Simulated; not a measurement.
# CuO2Cr, r2SCAN with spin-orbit coupling: a self-consistent calculation at fixed positions

Program: an electronic-structure code (development build), plane waves with its own PAW datasets. The cell is a known structure type with other elements put in, then strained and with its atoms displaced. It was generated, and needn't be a real material.

## Input

Lengths are in Å, energies in eV and positions fractional. Keys for the starting density, mixing and convergence are left out.

```yaml
crystal:
  lattice:
    - [2.923771, 0.020105, -0.085646]
    - [-1.444475, 2.634935, 0.011242]
    - [-0.17579, -1.833228, 5.770833]
  atoms:
    - { symbol: Cu, position: [0.983601, 0.001174, 0.995947], spin: 1, spin_axis: [0.99955, 0.00687, -0.02928] }
    - { symbol: O, position: [0.105006, 0.217717, 0.318136] }
    - { symbol: O, position: [0.894087, 0.789794, 0.675415] }
    - { symbol: Cr, position: [0.503534, 0.002148, 0.501159], spin: 3, spin_axis: [0.99955, 0.00687, -0.02928] }
kpoints:
  mp_grid: { grid: [7, 7, 3], shift: [0.0, 0.5, 0.5] }
magnetization:
  noncollinear: true
  spin_orbit: true
scf:
  occupations: { method: fermi_dirac, width: 0.1245 }
hamiltonian:
  pseudopotentials: { kind: paw_fr }
  xc: r2scan
basis:
  ecutwfc: 500
```

## Result

- Free energy: -11150.0900 eV per cell, -2787.5225 eV per atom (its zero depends on the PAW datasets)
- Energy extrapolated to zero smearing: -11150.0898 eV per cell
- Valence electrons: 45
- k-points at the start of the run: 147
- Spin: spinor wavefunctions
- Total spin moment of the cell: about (3.0, 0.0, -0.1) μB

Electrons near each atom are the smooth valence density's integral over a sphere (radii in Å: Cu 1.40, O 0.95, Cr 1.40). The spheres may overlap, only waves up to 11 Å⁻¹ are summed, and the values aren't ionic charges. The spin moments are the program's own, under a smooth weight round each atom that overlaps its neighbours', so an atom can show some of a neighbour's spin and they needn't add up to the total.

| Atom | Electrons | Spin moment (x, y, z), μB |
|---|---|---|
| Cu 1 | 18.94 | 0.02, 0.00, 0.00 |
| O 2 | 5.78 | 0.33, 0.00, -0.01 |
| O 3 | 5.81 | 0.37, 0.00, -0.01 |
| Cr 4 | 13.95 | 2.63, 0.02, -0.08 |

Long-wave Fourier components of the smooth valence density, as the integral over the cell of the density times exp(-iG·r), in electrons:

| h k l | d, Å | Re | Im |
|---|---|---|---|
| 0 0 1 | 5.741 | 0.43 | 0.42 |
| 0 0 2 | 2.871 | 17.9 | 0.38 |
| 0 1 -1 | 2.623 | 11.5 | -0.68 |
| 1 -1 0 | 2.530 | 11.1 | 1.70 |
| 1 0 0 | 2.519 | 11.2 | 1.57 |
| 0 1 0 | 2.511 | 23.2 | -0.25 |
| 1 0 -1 | 2.506 | 23.1 | 0.87 |
| 1 -1 1 | 2.413 | 22.5 | 1.72 |
| 0 1 -2 | 2.277 | 13.7 | -0.31 |
| 1 -1 -1 | 2.228 | 13.4 | 0.99 |
| 1 0 1 | 2.149 | 13.1 | 1.20 |
| 1 0 -2 | 2.124 | -1.52 | 0.92 |
| 0 1 1 | 2.074 | -1.37 | 0.38 |
| 1 -1 2 | 2.009 | -1.27 | 1.60 |

This state isn't known to be the ground state.
